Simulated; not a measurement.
# GeCu2Se4Cd, r2SCAN: a self-consistent calculation at fixed positions

Program: an electronic-structure code (development build), plane waves with its own PAW datasets. The cell is strained, with displaced atoms. It was generated, and needn't be a real material.

## Input

Lengths are in Å, energies in eV and positions fractional. Keys for the starting density, mixing and convergence are left out.

```yaml
crystal:
  lattice:
    - [-0.0812, 5.565978, -0.062351]
    - [5.725022, -0.0812, -0.0159]
    - [2.837198, 2.802338, -5.463699]
  atoms:
    - { symbol: Ge, position: [0.511836, 0.454339, 0.986754] }
    - { symbol: Cu, position: [0.285012, 0.776291, 0.491015] }
    - { symbol: Cu, position: [0.71166, 0.253841, 0.531602] }
    - { symbol: Se, position: [0.391278, 0.407876, 0.73892] }
    - { symbol: Se, position: [0.584425, 0.15677, 0.278614] }
    - { symbol: Se, position: [0.875221, 0.846636, 0.722681] }
    - { symbol: Se, position: [0.162935, 0.57244, 0.264477] }
    - { symbol: Cd, position: [0.037733, 0.031766, 0.9703] }
kpoints:
  mp_grid: { grid: [4, 4, 4], shift: [0.0, 0.5, 0.5] }
magnetization:
  spin_polarized: false
scf:
  occupations: { method: fermi_dirac }
  lower_state_search: "off"
hamiltonian:
  pseudopotentials: { kind: paw }
  xc: r2scan
basis:
  ecutwfc: 500
```

## Result

- Free energy: -47747.5597 eV per cell, -5968.4450 eV per atom (its zero depends on the PAW datasets)
- Energy extrapolated to zero smearing: -47747.5594 eV per cell
- Valence electrons: 136
- k-points at the start of the run: 32
- Spin: not polarised

Electrons near each atom are the smooth valence density's integral over a sphere (radii in Å: Ge 1.40, Cu 1.40, Se 1.40, Cd 1.40). The spheres may overlap, only waves up to 11 Å⁻¹ are summed, and the values aren't ionic charges.

| Atom | Electrons |
|---|---|
| Ge 1 | 13.46 |
| Cu 2 | 18.87 |
| Cu 3 | 18.74 |
| Se 4 | 15.61 |
| Se 5 | 15.41 |
| Se 6 | 15.19 |
| Se 7 | 15.13 |
| Cd 8 | 18.76 |

Long-wave Fourier components of the smooth valence density, as its integral over the cell times exp(-iG·r), in electrons:

| h k l | d, Å | Re | Im |
|---|---|---|---|
| 0 0 1 | 5.423 | -12.3 | 6.60 |
| 0 1 1 | 5.074 | -1.81 | -3.58 |
| 0 1 0 | 5.049 | -0.73 | -8.51 |
| 1 0 1 | 4.996 | 3.36 | 1.10 |
| 1 0 0 | 4.906 | -8.66 | -6.89 |
| 1 -1 0 | 4.048 | -2.94 | -7.53 |
| 1 1 1 | 3.933 | -4.91 | 1.36 |
| 1 -1 1 | 3.263 | 55.8 | 43.4 |
| 1 -1 -1 | 3.225 | 49.0 | -43.7 |
| 1 1 2 | 3.215 | 51.8 | -47.3 |
| 1 1 0 | 3.154 | 50.4 | 38.0 |
| 0 1 2 | 3.065 | 11.3 | 0.19 |
| 1 0 2 | 3.063 | 10.5 | 0.72 |
| 0 1 -1 | 3.048 | 3.83 | -7.74 |

This state isn't known to be the ground state.
